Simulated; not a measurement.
# Ni2Mn4O8, PBE +U: a self-consistent calculation at fixed positions

Program: an electronic-structure code (development build), plane waves with its own PAW datasets. The cell is a known structure type with other elements put in, at an estimated volume. It was generated, and needn't be a real material.

## Input

Lengths are in Å, energies in eV and positions fractional. Keys for the starting density, mixing and convergence are left out.

```yaml
crystal:
  lattice:
    - [0.0, 4.11577708, 4.11577708]
    - [4.11577708, 0.0, 4.11577708]
    - [4.11577708, 4.11577708, 0.0]
  atoms:
    - { symbol: Ni, position: [0.125, 0.125, 0.125], spin: -2.0 }
    - { symbol: Ni, position: [0.875, 0.875, 0.875], spin: -2.0 }
    - { symbol: Mn, position: [0.5, 0.5, 0.5], spin: 4.5 }
    - { symbol: Mn, position: [0.0, 0.5, 0.5], spin: 4.5 }
    - { symbol: Mn, position: [0.5, 0.5, 0.0], spin: 4.5 }
    - { symbol: Mn, position: [0.5, 0.0, 0.5], spin: 4.5 }
    - { symbol: O, position: [0.2675, 0.2675, 0.2675], spin: 0.0 }
    - { symbol: O, position: [0.3025, 0.7325, 0.7325], spin: 0.0 }
    - { symbol: O, position: [0.2675, 0.2675, 0.6975], spin: 0.0 }
    - { symbol: O, position: [0.7325, 0.3025, 0.7325], spin: 0.0 }
    - { symbol: O, position: [0.6975, 0.2675, 0.2675], spin: 0.0 }
    - { symbol: O, position: [0.7325, 0.7325, 0.7325], spin: 0.0 }
    - { symbol: O, position: [0.2675, 0.6975, 0.2675], spin: 0.0 }
    - { symbol: O, position: [0.7325, 0.7325, 0.3025], spin: 0.0 }
kpoints:
  mp_grid: { grid: [4, 4, 4], shift: [0.0, 0.0, 0.0] }
magnetization:
  spin_polarized: true
scf:
  occupations: { method: gaussian, width: 0.1708 }
hamiltonian:
  pseudopotentials: { kind: paw }
  xc: pbe
  hubbard:
    projectors: all-electron-ortho-atomic
    sites:
      - { species: Mn, l: d, u_eff: 6.37 }
      - { species: Ni, l: d, u_eff: 3.73 }
basis:
  ecutwfc: 420
```

## Result

- Free energy: -31797.2486 eV per cell, -2271.2320 eV per atom (its zero depends on the PAW datasets)
- Energy extrapolated to zero smearing: -31797.2091 eV per cell
- Valence electrons: 144
- k-points at the start of the run: 36 (the crystal's symmetry wasn't imposed)
- Spin: collinear
- Total spin moment of the cell: about 12.0 μB

Electrons near each atom are the smooth valence density's integral over a sphere (radii in Å: Ni 1.38, Mn 1.40, O 0.95). The spheres may overlap, only waves up to 11 Å⁻¹ are summed, and the values aren't ionic charges. The spin moments are the program's own, from other spheres that don't overlap.

| Atom | Electrons | Spin moment, μB |
|---|---|---|
| Ni 1 | 17.45 | -1.49 |
| Ni 2 | 17.45 | -1.49 |
| Mn 3 | 15.69 | 3.48 |
| Mn 4 | 15.69 | 3.48 |
| Mn 5 | 15.69 | 3.48 |
| Mn 6 | 15.69 | 3.54 |
| O 7 | 5.81 | -0.17 |
| O 8 | 5.81 | -0.17 |
| O 9 | 5.81 | -0.17 |
| O 10 | 5.81 | -0.13 |
| O 11 | 5.81 | -0.17 |
| O 12 | 5.81 | -0.17 |
| O 13 | 5.81 | -0.13 |
| O 14 | 5.81 | -0.17 |

Long-wave Fourier components of the smooth valence density, as its integral over the cell times exp(-iG·r), in electrons:

| h k l | d, Å | Re | Im |
|---|---|---|---|
| 0 0 1 | 4.753 | -9.84 | 0.00 |
| 0 1 0 | 4.753 | -9.88 | 0.00 |
| 1 0 0 | 4.753 | -9.84 | 0.00 |
| 1 1 1 | 4.753 | 9.84 | 0.00 |
| 0 1 1 | 4.116 | -0.04 | 0.00 |
| 1 0 1 | 4.116 | 0.04 | 0.00 |
| 1 1 0 | 4.116 | -0.04 | 0.00 |
| 0 1 -1 | 2.910 | 28.2 | 0.00 |
| 1 0 -1 | 2.910 | 28.3 | 0.00 |
| 1 1 2 | 2.910 | -28.3 | 0.00 |
| 1 2 1 | 2.910 | -28.2 | 0.00 |
| 1 -1 0 | 2.910 | 28.2 | 0.00 |
| 2 1 1 | 2.910 | -28.3 | 0.00 |
| 0 1 2 | 2.482 | -33.6 | 0.00 |

This state isn't known to be the ground state.
